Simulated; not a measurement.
# BaGa2H, PBE: a self-consistent calculation at fixed positions

Program: an electronic-structure code (development build), plane waves with its own PAW datasets. The cell is a known structure type with other elements put in, then strained and with its atoms displaced. It was generated, and needn't be a real material.

## Input

Lengths are in Å, energies in eV and positions fractional. Keys for the starting density, mixing and convergence are left out.

```yaml
crystal:
  lattice:
    - [4.369376, 0.014324, 0.003623]
    - [-2.172283, 3.787971, 0.006359]
    - [0.004211, 0.010964, 5.079241]
  atoms:
    - { symbol: Ba, position: [0.011418, 0.016487, 0.004666] }
    - { symbol: Ga, position: [0.657373, 0.30596, 0.566652] }
    - { symbol: H, position: [0.6621, 0.342212, 0.867093] }
    - { symbol: Ga, position: [0.306478, 0.681207, 0.466312] }
kpoints:
  mp_grid: { grid: [5, 5, 4], shift: [0.5, 0.5, 0.0] }
magnetization:
  spin_polarized: false
scf:
  occupations: { method: fermi_dirac }
  lower_state_search: "off"
hamiltonian:
  pseudopotentials: { kind: paw }
  xc: pbe
basis:
  ecutwfc: 420
```

## Result

- Free energy: -13532.6059 eV per cell, -3383.1515 eV per atom (its zero depends on the PAW datasets)
- Energy extrapolated to zero smearing: -13532.5586 eV per cell
- Valence electrons: 37
- k-points at the start of the run: 51
- Spin: not polarised

Electrons near each atom are the smooth valence density's integral over a sphere (radii in Å: Ba 1.40, Ga 1.40, H 0.66). The spheres may overlap, only waves up to 11 Å⁻¹ are summed, and the values aren't ionic charges.

| Atom | Electrons |
|---|---|
| Ba 1 | 7.41 |
| Ga 2 | 12.31 |
| H 3 | 0.72 |
| Ga 4 | 12.05 |

Long-wave Fourier components of the smooth valence density, as its integral over the cell times exp(-iG·r), in electrons:

| h k l | d, Å | Re | Im |
|---|---|---|---|
| 0 0 1 | 5.079 | -14.2 | 2.65 |
| 1 0 0 | 3.797 | -4.70 | -0.73 |
| 0 1 0 | 3.795 | -3.37 | -1.48 |
| 1 -1 0 | 3.776 | -8.73 | -1.52 |
| 1 0 1 | 3.047 | 5.55 | -0.20 |
| 0 1 1 | 3.046 | 15.5 | -1.87 |
| 1 0 -1 | 3.036 | 16.3 | 3.31 |
| 0 1 -1 | 3.034 | 4.12 | -0.18 |
| 1 -1 -1 | 3.031 | 9.69 | 1.25 |
| 1 -1 1 | 3.029 | 19.4 | -1.13 |
| 0 0 2 | 2.540 | 15.3 | -2.19 |
| 1 1 0 | 2.196 | 16.5 | 1.98 |
| 2 -1 0 | 2.185 | 16.1 | 2.67 |
| 1 -2 0 | 2.183 | 16.0 | 0.72 |

This state isn't known to be the ground state.
